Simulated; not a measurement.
# Cu2Rh4S8, PBE: a self-consistent calculation at fixed positions

Program: an electronic-structure code (development build), plane waves with its own PAW datasets. The cell is a known structure type with other elements put in, then strained and with its atoms displaced. It was generated, and needn't be a real material.

## Input

Lengths are in Å, energies in eV and positions fractional. Keys for the starting density, mixing and convergence are left out.

```yaml
crystal:
  lattice:
    - [-0.0055, 4.910049, 4.952946]
    - [4.658563, 0.180015, 4.76743]
    - [4.711531, 4.777501, 0.127047]
  atoms:
    - { symbol: Cu, position: [0.12624, 0.132081, 0.118154], spin: 1.0 }
    - { symbol: Cu, position: [0.877482, 0.874538, 0.869973], spin: 1.0 }
    - { symbol: Rh, position: [0.49992, 0.495526, 0.503476], spin: 1.0 }
    - { symbol: Rh, position: [0.9964, 0.500621, 0.498645], spin: 1.0 }
    - { symbol: Rh, position: [0.500476, 0.5064, 0.995302], spin: 1.0 }
    - { symbol: Rh, position: [0.497784, 0.006032, 0.489836], spin: 1.0 }
    - { symbol: S, position: [0.253565, 0.259014, 0.26092] }
    - { symbol: S, position: [0.279682, 0.743778, 0.742575] }
    - { symbol: S, position: [0.255664, 0.262634, 0.726638] }
    - { symbol: S, position: [0.744748, 0.276088, 0.74079] }
    - { symbol: S, position: [0.727666, 0.254697, 0.261352] }
    - { symbol: S, position: [0.742477, 0.74664, 0.743495] }
    - { symbol: S, position: [0.261063, 0.729764, 0.254271] }
    - { symbol: S, position: [0.750292, 0.744278, 0.27119] }
kpoints:
  mp_grid: { grid: [3, 4, 4], shift: [0.5, 0.0, 0.5] }
magnetization:
  spin_polarized: true
scf:
  occupations: { method: fermi_dirac, width: 0.0535 }
hamiltonian:
  pseudopotentials: { kind: paw }
  xc: pbe
basis:
  ecutwfc: 420
```

## Result

- Free energy: -46083.1639 eV per cell, -3291.6546 eV per atom (its zero depends on the PAW datasets)
- Energy extrapolated to zero smearing: -46083.1262 eV per cell
- Valence electrons: 154
- k-points at the start of the run: 24
- Spin: collinear, with every site's spin moment under 0.01 μB

Electrons near each atom are the smooth valence density's integral over a sphere (radii in Å: Cu 1.40, Rh 1.40, S 1.32). The spheres may overlap, only waves up to 11 Å⁻¹ are summed, and the values aren't ionic charges.

| Atom | Electrons |
|---|---|
| Cu 1 | 19.21 |
| Cu 2 | 19.17 |
| Rh 3 | 16.82 |
| Rh 4 | 16.88 |
| Rh 5 | 16.87 |
| Rh 6 | 16.90 |
| S 7 | 5.70 |
| S 8 | 5.69 |
| S 9 | 5.73 |
| S 10 | 5.75 |
| S 11 | 5.66 |
| S 12 | 5.65 |
| S 13 | 5.69 |
| S 14 | 5.71 |

Long-wave Fourier components of the smooth valence density, as its integral over the cell times exp(-iG·r), in electrons:

| h k l | d, Å | Re | Im |
|---|---|---|---|
| 1 0 0 | 5.599 | -7.15 | -0.08 |
| 1 1 1 | 5.591 | 7.33 | 0.48 |
| 0 0 1 | 5.400 | -7.16 | 0.61 |
| 0 1 0 | 5.319 | -7.63 | -0.76 |
| 1 1 0 | 4.789 | -0.73 | -0.19 |
| 1 0 1 | 4.746 | 0.24 | -0.38 |
| 0 1 1 | 4.687 | -0.56 | 0.11 |
| 2 1 1 | 3.487 | -31.1 | 0.65 |
| 1 0 -1 | 3.371 | 30.7 | -1.43 |
| 1 1 2 | 3.353 | -30.6 | -2.97 |
| 1 2 1 | 3.328 | -30.5 | 1.31 |
| 1 -1 0 | 3.317 | 30.5 | -0.15 |
| 0 1 -1 | 3.266 | 30.3 | 1.09 |
| 2 1 0 | 2.940 | -41.9 | 0.58 |

This state isn't known to be the ground state.
